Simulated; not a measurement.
# Ni2YbSi2, PBE: a self-consistent calculation at fixed positions

Program: an electronic-structure code (development build), plane waves with its own PAW datasets. The cell is a known structure type with other elements put in, at an estimated volume. It was generated, and needn't be a real material.

## Input

Lengths are in Å, energies in eV and positions fractional. Keys for the starting density, mixing and convergence are left out.

```yaml
crystal:
  lattice:
    - [0.0, 3.840114, 0.0]
    - [3.840114, 0.0, 0.0]
    - [1.920057, 1.920057, -4.557506]
  atoms:
    - { symbol: Ni, position: [0.75, 0.25, 0.5] }
    - { symbol: Ni, position: [0.25, 0.75, 0.5] }
    - { symbol: Yb, position: [0.0, 0.0, 0.0] }
    - { symbol: Si, position: [0.371, 0.371, 0.258] }
    - { symbol: Si, position: [0.629, 0.629, 0.742] }
kpoints:
  mp_grid: { grid: [5, 5, 4], shift: [0.5, 0.5, 0.0] }
magnetization:
  spin_polarized: false
scf:
  occupations: { method: fermi_dirac, width: 0.1234 }
  lower_state_search: "off"
hamiltonian:
  pseudopotentials: { kind: paw }
  xc: pbe
basis:
  ecutwfc: 420
```

## Result

- Free energy: -26749.4671 eV per cell, -5349.8934 eV per atom (its zero depends on the PAW datasets)
- Energy extrapolated to zero smearing: -26749.3151 eV per cell
- Valence electrons: 68
- k-points at the start of the run: 33
- Spin: not polarised

Electrons near each atom are the smooth valence density's integral over a sphere (radii in Å: Ni 1.38, Yb 1.40, Si 1.40). The spheres may overlap, only waves up to 11 Å⁻¹ are summed, and the values aren't ionic charges.

| Atom | Electrons |
|---|---|
| Ni 1 | 18.36 |
| Ni 2 | 18.36 |
| Yb 3 | 22.23 |
| Si 4 | 4.16 |
| Si 5 | 4.16 |

Long-wave Fourier components of the smooth valence density, as its integral over the cell times exp(-iG·r), in electrons:

| h k l | d, Å | Re | Im |
|---|---|---|---|
| 0 0 1 | 4.558 | -11.9 | 0.00 |
| 0 1 0 | 3.539 | 15.7 | 0.00 |
| 0 1 1 | 3.539 | 15.7 | 0.00 |
| 1 0 0 | 3.539 | 15.7 | 0.00 |
| 1 0 1 | 3.539 | 15.7 | 0.00 |
| 1 1 1 | 2.715 | -8.94 | 0.00 |
| 1 -1 0 | 2.715 | -8.94 | 0.00 |
| 0 1 2 | 2.383 | 14.6 | 0.00 |
| 0 1 -1 | 2.383 | 14.6 | 0.00 |
| 1 0 2 | 2.383 | 14.6 | 0.00 |
| 1 0 -1 | 2.383 | 14.6 | 0.00 |
| 1 1 0 | 2.333 | 37.2 | 0.00 |
| 1 -1 1 | 2.333 | 37.2 | 0.00 |
| 1 -1 -1 | 2.333 | 37.2 | 0.00 |

This state isn't known to be the ground state.
